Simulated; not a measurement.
# Mn2Ga2S4Br2, PBE: a self-consistent calculation at fixed positions

Program: an electronic-structure code (development build), plane waves with its own PAW datasets. The cell is a crystal's, with a point defect. It was generated, and needn't be a real material.

## Input

Lengths are in Å, energies in eV and positions fractional. Keys for the starting density, mixing and convergence are left out.

```yaml
crystal:
  lattice:
    - [-0.005533, 3.750244, -0.001469]
    - [6.176641, -1.884224, 0.009863]
    - [0.149227, 0.003415, -9.339181]
  atoms:
    - { symbol: Mn, position: [0.022158, 0.002763, 0.505918] }
    - { symbol: Ga, position: [0.269563, 0.567901, 0.816451] }
    - { symbol: Ga, position: [0.685149, 0.421007, 0.193289] }
    - { symbol: Mn, position: [0.920669, 0.848651, 0.758206] }
    - { symbol: S, position: [0.099612, 0.146483, 0.243374] }
    - { symbol: Br, position: [0.366153, 0.733132, 0.426252] }
    - { symbol: Br, position: [0.640325, 0.260495, 0.560693] }
    - { symbol: S, position: [0.35564, 0.712049, 0.042752] }
    - { symbol: S, position: [0.643307, 0.271792, 0.957856] }
    - { symbol: S, position: [0.978761, 0.997985, 0.996414] }
kpoints:
  mp_grid: { grid: [5, 3, 2], shift: [0.0, 0.5, 0.5] }
magnetization:
  spin_polarized: false
scf:
  occupations: { method: fermi_dirac }
  lower_state_search: "off"
hamiltonian:
  pseudopotentials: { kind: paw }
  xc: pbe
basis:
  ecutwfc: 420
```

## Result

- Free energy: -24534.6050 eV per cell, -2453.4605 eV per atom (its zero depends on the PAW datasets)
- Energy extrapolated to zero smearing: -24534.4035 eV per cell
- Valence electrons: 94
- k-points at the start of the run: 15
- Spin: not polarised

Electrons near each atom are the smooth valence density's integral over a sphere (radii in Å: Mn 1.40, Ga 1.40, S 1.32, Br 1.40). The spheres may overlap, only waves up to 11 Å⁻¹ are summed, and the values aren't ionic charges.

| Atom | Electrons |
|---|---|
| Mn 1 | 14.27 |
| Ga 2 | 11.91 |
| Ga 3 | 11.79 |
| Mn 4 | 14.17 |
| S 5 | 5.21 |
| Br 6 | 6.03 |
| Br 7 | 6.05 |
| S 8 | 5.16 |
| S 9 | 5.18 |
| S 10 | 5.13 |

Long-wave Fourier components of the smooth valence density, as its integral over the cell times exp(-iG·r), in electrons:

| h k l | d, Å | Re | Im |
|---|---|---|---|
| 0 0 1 | 9.339 | 0.40 | 8.66 |
| 0 1 0 | 6.173 | 5.55 | 6.13 |
| 0 1 1 | 5.185 | -33.3 | 6.27 |
| 0 1 -1 | 5.116 | 0.45 | -4.68 |
| 0 0 2 | 4.670 | -1.99 | 1.67 |
| 0 1 2 | 3.751 | 7.59 | -7.72 |
| 0 1 -2 | 3.699 | 26.9 | -5.35 |
| 1 -1 0 | 3.591 | 14.5 | -5.05 |
| 1 0 0 | 3.585 | 13.1 | 1.67 |
| 1 -1 -1 | 3.356 | -0.11 | -3.81 |
| 1 0 1 | 3.353 | -2.34 | 11.6 |
| 1 -1 1 | 3.348 | -16.5 | 7.59 |
| 1 0 -1 | 3.342 | -15.1 | -9.14 |
| 0 0 3 | 3.113 | -24.7 | -4.97 |

This state isn't known to be the ground state.
